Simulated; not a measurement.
# Zr6Al2Fe, PBEsol: a self-consistent calculation at fixed positions

Program: an electronic-structure code (development build), plane waves with its own PAW datasets. The cell is strained, with displaced atoms. It was generated, and needn't be a real material.

## Input

Lengths are in Å, energies in eV and positions fractional. Keys for the starting density, mixing and convergence are left out.

```yaml
crystal:
  lattice:
    - [7.784616, -0.159922, 0.015683]
    - [-4.030805, 6.780947, -0.010139]
    - [0.006653, -0.001125, 3.214677]
  atoms:
    - { symbol: Zr, position: [0.251597, 0.002472, 0.434512] }
    - { symbol: Zr, position: [0.763293, 0.744232, 0.413041] }
    - { symbol: Zr, position: [0.986163, 0.221132, 0.549911] }
    - { symbol: Al, position: [0.296778, 0.659169, 0.521464] }
    - { symbol: Al, position: [0.664137, 0.345763, 0.456227] }
    - { symbol: Fe, position: [0.009579, 0.007719, 0.005087] }
    - { symbol: Zr, position: [0.601943, 0.997915, 0.026987] }
    - { symbol: Zr, position: [0.411962, 0.378167, 0.00492] }
    - { symbol: Zr, position: [0.98303, 0.595981, 0.939275] }
kpoints:
  mp_grid: { grid: [3, 3, 6], shift: [0.0, 0.5, 0.5] }
magnetization:
  spin_polarized: false
scf:
  occupations: { method: gaussian, width: 0.2428 }
  lower_state_search: "off"
hamiltonian:
  pseudopotentials: { kind: paw }
  xc: pbesol
basis:
  ecutwfc: 420
```

## Result

- Free energy: -30271.0098 eV per cell, -3363.4455 eV per atom (its zero depends on the PAW datasets)
- Energy extrapolated to zero smearing: -30270.8971 eV per cell
- Valence electrons: 94
- k-points at the start of the run: 27
- Spin: not polarised

Electrons near each atom are the smooth valence density's integral over a sphere (radii in Å: Zr 1.40, Al 1.40, Fe 1.40). The spheres may overlap, only waves up to 11 Å⁻¹ are summed, and the values aren't ionic charges.

| Atom | Electrons |
|---|---|
| Zr 1 | 10.37 |
| Zr 2 | 10.34 |
| Zr 3 | 10.36 |
| Al 4 | 2.24 |
| Al 5 | 2.53 |
| Fe 6 | 16.56 |
| Zr 7 | 10.12 |
| Zr 8 | 10.21 |
| Zr 9 | 10.26 |

Long-wave Fourier components of the smooth valence density, as its integral over the cell times exp(-iG·r), in electrons:

| h k l | d, Å | Re | Im |
|---|---|---|---|
| 1 -1 0 | 6.851 | 17.9 | -4.47 |
| 0 1 0 | 6.697 | 18.5 | -1.84 |
| 1 0 0 | 6.610 | 17.3 | 1.57 |
| 1 -2 0 | 3.943 | -1.44 | 6.43 |
| 2 -1 0 | 3.890 | -1.23 | -0.61 |
| 1 1 0 | 3.805 | -1.54 | -0.26 |
| 2 -2 0 | 3.425 | 13.7 | -3.60 |
| 0 2 0 | 3.348 | 14.6 | -3.68 |
| 2 0 0 | 3.305 | 15.7 | 1.65 |
| 0 0 1 | 3.215 | 11.6 | -3.32 |
| 1 -1 1 | 2.914 | 0.87 | -5.05 |
| 1 -1 -1 | 2.906 | 6.25 | 3.31 |
| 0 1 -1 | 2.899 | -0.16 | 3.86 |
| 0 1 1 | 2.897 | 6.06 | -5.63 |

This state isn't known to be the ground state.
